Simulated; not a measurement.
# Re4Ti4, a composed functional: a self-consistent calculation at fixed positions

Program: an electronic-structure code (development build), plane waves with its own PAW datasets. The cell is strained, with displaced atoms. It was generated, and needn't be a real material.

## Input

Lengths are in Å, energies in eV and positions fractional. Keys for the starting density, mixing and convergence are left out.

```yaml
crystal:
  lattice:
    - [3.132817, 0.001311, -3.128585]
    - [-0.005155, 6.209819, -0.007777]
    - [3.105457, -0.006466, 3.101225]
  atoms:
    - { symbol: Re, position: [0.055367, 0.9789, 0.012938] }
    - { symbol: Re, position: [0.023609, 0.496085, 0.967433] }
    - { symbol: Re, position: [0.474358, 0.009401, 0.490802] }
    - { symbol: Re, position: [0.468012, 0.499757, 0.471031] }
    - { symbol: Ti, position: [0.01791, 0.257316, 0.476047] }
    - { symbol: Ti, position: [0.079452, 0.760326, 0.525521] }
    - { symbol: Ti, position: [0.522121, 0.24014, 0.031725] }
    - { symbol: Ti, position: [0.515976, 0.720583, 0.980251] }
kpoints:
  mp_grid: { grid: [4, 3, 4], shift: [0.5, 0.5, 0.0] }
magnetization:
  spin_polarized: false
scf:
  occupations: { method: fermi_dirac }
  lower_state_search: "off"
hamiltonian:
  pseudopotentials: { kind: paw }
  xc:
    exchange: { pbe: { weight: 1.0, kappa: 0.493, mu: 0.1671 } }
    correlation: pbesol
basis:
  ecutwfc: 420
```

## Result

- Free energy: -53120.6529 eV per cell, -6640.0816 eV per atom (its zero depends on the PAW datasets)
- Energy extrapolated to zero smearing: -53120.5355 eV per cell
- Valence electrons: 108
- k-points at the start of the run: 24
- Spin: not polarised

Electrons near each atom are the smooth valence density's integral over a sphere (radii in Å: Re 1.40, Ti 1.40). The spheres may overlap, only waves up to 11 Å⁻¹ are summed, and the values aren't ionic charges.

| Atom | Electrons |
|---|---|
| Re 1 | 13.82 |
| Re 2 | 13.85 |
| Re 3 | 13.92 |
| Re 4 | 13.97 |
| Ti 5 | 11.45 |
| Ti 6 | 11.77 |
| Ti 7 | 11.43 |
| Ti 8 | 11.45 |

Long-wave Fourier components of the smooth valence density, as its integral over the cell times exp(-iG·r), in electrons:

| h k l | d, Å | Re | Im |
|---|---|---|---|
| 0 1 0 | 6.210 | -1.23 | 0.45 |
| 1 0 0 | 4.428 | -1.48 | -13.0 |
| 0 0 1 | 4.389 | -0.12 | -1.92 |
| 1 1 0 | 3.606 | 4.22 | -1.10 |
| 1 -1 0 | 3.604 | -3.21 | -2.47 |
| 0 1 -1 | 3.589 | 3.95 | 3.35 |
| 0 1 1 | 3.579 | -6.37 | -0.09 |
| 1 0 1 | 3.119 | 4.52 | 8.80 |
| 1 0 -1 | 3.115 | 4.12 | 1.56 |
| 0 2 0 | 3.105 | 4.36 | -0.32 |
| 1 -1 1 | 2.789 | 1.96 | -5.76 |
| 1 1 -1 | 2.787 | -1.40 | 1.76 |
| 1 1 1 | 2.785 | -1.08 | -2.86 |
| 1 -1 -1 | 2.781 | 2.94 | 0.31 |

This state isn't known to be the ground state.
